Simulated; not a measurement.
# PrSi2Os2, PBE: a self-consistent calculation at fixed positions

Program: an electronic-structure code (development build), plane waves with its own PAW datasets. The cell matches entry 1533059 of the Crystallography Open Database, at 1.043 times its volume per atom.

## Input

Lengths are in Å, energies in eV and positions fractional. Keys for the starting density, mixing and convergence are left out.

```yaml
crystal:
  lattice:
    - [0.0, 4.226341, 0.0]
    - [4.226341, 0.0, 0.0]
    - [2.113171, 2.113171, -5.020035]
  atoms:
    - { symbol: Pr, position: [0.0, 0.0, 0.0] }
    - { symbol: Si, position: [0.3697, 0.3697, 0.2606] }
    - { symbol: Si, position: [0.6303, 0.6303, 0.7394] }
    - { symbol: Os, position: [0.75, 0.25, 0.5] }
    - { symbol: Os, position: [0.25, 0.75, 0.5] }
kpoints:
  mp_grid: { grid: [5, 5, 4], shift: [0.0, 0.0, 0.0] }
magnetization:
  spin_polarized: false
scf:
  occupations: { method: fermi_dirac }
  lower_state_search: "off"
hamiltonian:
  pseudopotentials: { kind: paw }
  xc: pbe
basis:
  ecutwfc: 420
```

## Result

- Free energy: -30978.2963 eV per cell, -6195.6593 eV per atom (its zero depends on the PAW datasets)
- Energy extrapolated to zero smearing: -30978.0990 eV per cell
- Valence electrons: 53
- k-points at the start of the run: 33
- Spin: not polarised

Electrons near each atom are the smooth valence density's integral over a sphere (radii in Å: Pr 1.40, Si 1.40, Os 1.40). The spheres may overlap, only waves up to 11 Å⁻¹ are summed, and the values aren't ionic charges.

| Atom | Electrons |
|---|---|
| Pr 1 | 10.38 |
| Si 2 | 3.91 |
| Si 3 | 3.91 |
| Os 4 | 15.01 |
| Os 5 | 15.01 |

Long-wave Fourier components of the smooth valence density, as its integral over the cell times exp(-iG·r), in electrons:

| h k l | d, Å | Re | Im |
|---|---|---|---|
| 0 0 1 | 5.020 | -17.0 | 0.00 |
| 0 1 1 | 3.895 | 5.03 | 0.00 |
| 0 1 0 | 3.895 | 5.03 | 0.00 |
| 1 0 0 | 3.895 | 5.03 | 0.00 |
| 1 0 1 | 3.895 | 5.03 | 0.00 |
| 1 1 1 | 2.989 | -10.5 | 0.00 |
| 1 -1 0 | 2.989 | -10.5 | 0.00 |
| 0 1 2 | 2.624 | 5.55 | 0.00 |
| 1 0 2 | 2.624 | 5.55 | 0.00 |
| 1 0 -1 | 2.624 | 5.55 | 0.00 |
| 0 1 -1 | 2.624 | 5.55 | 0.00 |
| 1 1 2 | 2.568 | 19.3 | 0.00 |
| 1 -1 1 | 2.568 | 19.3 | 0.00 |
| 1 -1 -1 | 2.568 | 19.3 | 0.00 |

This state isn't known to be the ground state.
